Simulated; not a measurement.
# Li4Zn2Sb2Se8, PBE: a self-consistent calculation at fixed positions

Program: an electronic-structure code (development build), plane waves with its own PAW datasets. The cell is a known structure type with other elements put in, then strained and with its atoms displaced. It was generated, and needn't be a real material.

## Input

Lengths are in Å, energies in eV and positions fractional. Keys for the starting density, mixing and convergence are left out.

```yaml
crystal:
  lattice:
    - [6.711245, 0.035014, -0.1016]
    - [0.036824, 6.993139, -0.154072]
    - [-0.133793, -0.182448, 8.251487]
  atoms:
    - { symbol: Li, position: [0.351703, 0.160767, 0.377822] }
    - { symbol: Li, position: [0.856271, 0.841624, 0.880171] }
    - { symbol: Li, position: [0.40662, 0.680943, 0.061115] }
    - { symbol: Li, position: [0.885051, 0.341496, 0.583396] }
    - { symbol: Zn, position: [0.42186, 0.649896, 0.648423] }
    - { symbol: Zn, position: [0.868354, 0.33197, 0.116097] }
    - { symbol: Sb, position: [0.825739, 0.797534, 0.333757] }
    - { symbol: Sb, position: [0.357645, 0.211148, 0.83594] }
    - { symbol: Se, position: [0.495823, 0.752438, 0.338697] }
    - { symbol: Se, position: [0.014528, 0.175829, 0.870387] }
    - { symbol: Se, position: [0.450852, 0.325256, 0.600801] }
    - { symbol: Se, position: [0.953863, 0.651568, 0.082318] }
    - { symbol: Se, position: [0.491436, 0.861694, 0.852437] }
    - { symbol: Se, position: [0.000904, 0.152444, 0.366096] }
    - { symbol: Se, position: [0.980554, 0.65755, 0.61056] }
    - { symbol: Se, position: [0.504372, 0.322205, 0.102979] }
kpoints:
  mp_grid: { grid: [3, 3, 3], shift: [0.5, 0.5, 0.5] }
magnetization:
  spin_polarized: false
scf:
  occupations: { method: methfessel_paxton, width: 0.2437 }
  lower_state_search: "off"
hamiltonian:
  pseudopotentials: { kind: paw }
  xc: pbe
basis:
  ecutwfc: 420
```

## Result

- Free energy: -64184.1410 eV per cell, -4011.5088 eV per atom (its zero depends on the PAW datasets)
- Energy extrapolated to zero smearing: -64184.1291 eV per cell
- Valence electrons: 194
- k-points at the start of the run: 14
- Spin: not polarised

Electrons near each atom are the smooth valence density's integral over a sphere (radii in Å: Li 1.40, Zn 1.40, Sb 1.40, Se 1.40). The spheres may overlap, only waves up to 11 Å⁻¹ are summed, and the values aren't ionic charges.

| Atom | Electrons |
|---|---|
| Li 1 | 2.91 |
| Li 2 | 2.98 |
| Li 3 | 2.92 |
| Li 4 | 2.92 |
| Zn 5 | 11.34 |
| Zn 6 | 11.34 |
| Sb 7 | 13.31 |
| Sb 8 | 13.47 |
| Se 9 | 15.27 |
| Se 10 | 15.21 |
| Se 11 | 15.42 |
| Se 12 | 15.22 |
| Se 13 | 15.23 |
| Se 14 | 15.06 |
| Se 15 | 14.97 |
| Se 16 | 15.12 |

Long-wave Fourier components of the smooth valence density, as its integral over the cell times exp(-iG·r), in electrons:

| h k l | d, Å | Re | Im |
|---|---|---|---|
| 0 0 1 | 8.243 | 4.78 | 2.74 |
| 0 1 0 | 6.988 | -9.52 | -1.91 |
| 1 0 0 | 6.708 | -4.34 | 3.93 |
| 0 1 -1 | 5.449 | -5.05 | -20.5 |
| 1 0 -1 | 5.284 | -24.9 | 19.8 |
| 0 1 1 | 5.218 | 11.1 | -15.6 |
| 1 0 1 | 5.126 | 29.4 | -13.0 |
| 1 1 0 | 4.862 | -13.9 | -6.29 |
| 1 -1 0 | 4.817 | 20.7 | 0.54 |
| 1 1 -1 | 4.289 | -1.82 | 1.35 |
| 1 -1 1 | 4.173 | -13.0 | -12.3 |
| 1 -1 -1 | 4.144 | -16.8 | -6.31 |
| 0 0 2 | 4.121 | -4.53 | 2.19 |
| 1 1 1 | 4.094 | -13.0 | -13.4 |

This state isn't known to be the ground state.
